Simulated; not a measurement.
# EuRh2S4, PBE: a self-consistent calculation at fixed positions

Program: an electronic-structure code (development build), plane waves with its own PAW datasets. The cell is a known structure type with other elements put in, then strained and with its atoms displaced. It was generated, and needn't be a real material.

## Input

Lengths are in Å, energies in eV and positions fractional. Keys for the starting density, mixing and convergence are left out.

```yaml
crystal:
  lattice:
    - [0.091677, 3.460217, 0.001558]
    - [6.290773, 0.159229, 0.089516]
    - [-3.075377, 1.650693, -6.169944]
  atoms:
    - { symbol: Eu, position: [0.558904, 0.491821, 0.00044] }
    - { symbol: Rh, position: [0.247665, 0.750779, 0.484768] }
    - { symbol: Rh, position: [0.787655, 0.208292, 0.470967] }
    - { symbol: S, position: [0.855237, 0.485991, 0.258884] }
    - { symbol: S, position: [0.162421, 0.487994, 0.732439] }
    - { symbol: S, position: [0.355297, 0.961235, 0.253123] }
    - { symbol: S, position: [0.681265, 0.075571, 0.756692] }
kpoints:
  mp_grid: { grid: [5, 3, 3], shift: [0.5, 0.0, 0.5] }
magnetization:
  spin_polarized: false
scf:
  occupations: { method: fermi_dirac }
  lower_state_search: "off"
hamiltonian:
  pseudopotentials: { kind: paw }
  xc: pbe
basis:
  ecutwfc: 420
```

## Result

- Free energy: -25177.4451 eV per cell, -3596.7779 eV per atom (its zero depends on the PAW datasets)
- Energy extrapolated to zero smearing: -25177.0920 eV per cell
- Valence electrons: 75
- k-points at the start of the run: 23
- Spin: not polarised

Electrons near each atom are the smooth valence density's integral over a sphere (radii in Å: Eu 1.40, Rh 1.40, S 1.32). The spheres may overlap, only waves up to 11 Å⁻¹ are summed, and the values aren't ionic charges.

| Atom | Electrons |
|---|---|
| Eu 1 | 15.38 |
| Rh 2 | 16.15 |
| Rh 3 | 16.30 |
| S 4 | 5.62 |
| S 5 | 5.46 |
| S 6 | 5.46 |
| S 7 | 5.40 |

Long-wave Fourier components of the smooth valence density, as its integral over the cell times exp(-iG·r), in electrons:

| h k l | d, Å | Re | Im |
|---|---|---|---|
| 0 0 1 | 6.126 | -16.0 | -4.17 |
| 0 1 -1 | 5.615 | -19.0 | -0.47 |
| 0 1 0 | 5.569 | -10.7 | -2.03 |
| 0 1 -2 | 3.441 | -9.31 | -0.34 |
| 0 1 1 | 3.408 | -11.9 | -1.92 |
| 1 0 1 | 3.327 | -12.1 | 4.45 |
| 1 0 0 | 3.327 | -6.56 | 3.68 |
| 0 2 -1 | 3.142 | 27.4 | 4.33 |
| 1 1 0 | 3.097 | 27.3 | -2.62 |
| 0 0 2 | 3.063 | 19.9 | 6.09 |
| 1 -1 1 | 2.965 | 22.1 | -5.52 |
| 0 2 -2 | 2.808 | -18.6 | 1.62 |
| 0 2 0 | 2.784 | -1.90 | -4.09 |
| 1 1 -1 | 2.769 | -3.03 | -1.20 |

This state isn't known to be the ground state.
